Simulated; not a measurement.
# Pd4Ge2Eu4, PBE: a self-consistent calculation at fixed positions

Program: an electronic-structure code (development build), plane waves with its own PAW datasets. The cell is a known structure type with other elements put in, then strained and with its atoms displaced. It was generated, and needn't be a real material.

## Input

Lengths are in Å, energies in eV and positions fractional. Keys for the starting density, mixing and convergence are left out.

```yaml
crystal:
  lattice:
    - [-5.439248, -0.00555, 3.008287]
    - [0.010358, 0.005479, 6.035221]
    - [0.017863, 8.32069, 3.025157]
  atoms:
    - { symbol: Pd, position: [0.81032, 0.571292, 0.258967] }
    - { symbol: Pd, position: [0.179179, 0.636227, 0.749739] }
    - { symbol: Pd, position: [0.667101, 0.633762, 0.755739] }
    - { symbol: Pd, position: [0.313087, 0.061616, 0.245849] }
    - { symbol: Ge, position: [0.005838, 0.360802, 0.996748] }
    - { symbol: Ge, position: [0.506516, 0.591436, 0.502627] }
    - { symbol: Eu, position: [0.82529, 0.989937, 0.404317] }
    - { symbol: Eu, position: [0.160723, 0.217256, 0.591169] }
    - { symbol: Eu, position: [0.661277, 0.065092, 0.91164] }
    - { symbol: Eu, position: [0.335407, 0.637723, 0.086484] }
kpoints:
  mp_grid: { grid: [4, 4, 2], shift: [0.0, 0.5, 0.5] }
magnetization:
  spin_polarized: false
scf:
  occupations: { method: fermi_dirac }
  lower_state_search: "off"
hamiltonian:
  pseudopotentials: { kind: paw }
  xc: pbe
basis:
  ecutwfc: 420
```

## Result

- Free energy: -71526.6132 eV per cell, -7152.6613 eV per atom (its zero depends on the PAW datasets)
- Energy extrapolated to zero smearing: -71524.7513 eV per cell
- Valence electrons: 168
- k-points at the start of the run: 16
- Spin: not polarised

Electrons near each atom are the smooth valence density's integral over a sphere (radii in Å: Pd 1.40, Ge 1.40, Eu 1.40). The spheres may overlap, only waves up to 11 Å⁻¹ are summed, and the values aren't ionic charges.

| Atom | Electrons |
|---|---|
| Pd 1 | 17.16 |
| Pd 2 | 17.16 |
| Pd 3 | 17.15 |
| Pd 4 | 17.15 |
| Ge 5 | 12.72 |
| Ge 6 | 12.73 |
| Eu 7 | 14.63 |
| Eu 8 | 14.64 |
| Eu 9 | 14.65 |
| Eu 10 | 14.64 |

Long-wave Fourier components of the smooth valence density, as its integral over the cell times exp(-iG·r), in electrons:

| h k l | d, Å | Re | Im |
|---|---|---|---|
| 0 0 1 | 8.318 | 0.70 | 0.30 |
| 1 0 0 | 5.444 | -2.04 | 0.05 |
| 0 1 1 | 5.043 | -13.6 | -17.6 |
| 0 1 0 | 5.034 | -18.1 | 13.8 |
| 1 1 1 | 5.025 | -18.7 | 16.0 |
| 1 1 0 | 5.025 | -12.2 | -19.2 |
| 1 0 -1 | 4.562 | -0.73 | -1.53 |
| 1 0 1 | 4.549 | 2.30 | -2.53 |
| 0 0 2 | 4.159 | -13.9 | 2.34 |
| 0 1 2 | 3.832 | 7.69 | -4.06 |
| 1 1 2 | 3.821 | -1.12 | 10.1 |
| 0 1 -1 | 3.820 | 0.25 | 12.6 |
| 1 1 -1 | 3.820 | 8.35 | 0.27 |
| 1 0 -2 | 3.310 | 35.4 | -0.26 |

This state isn't known to be the ground state.
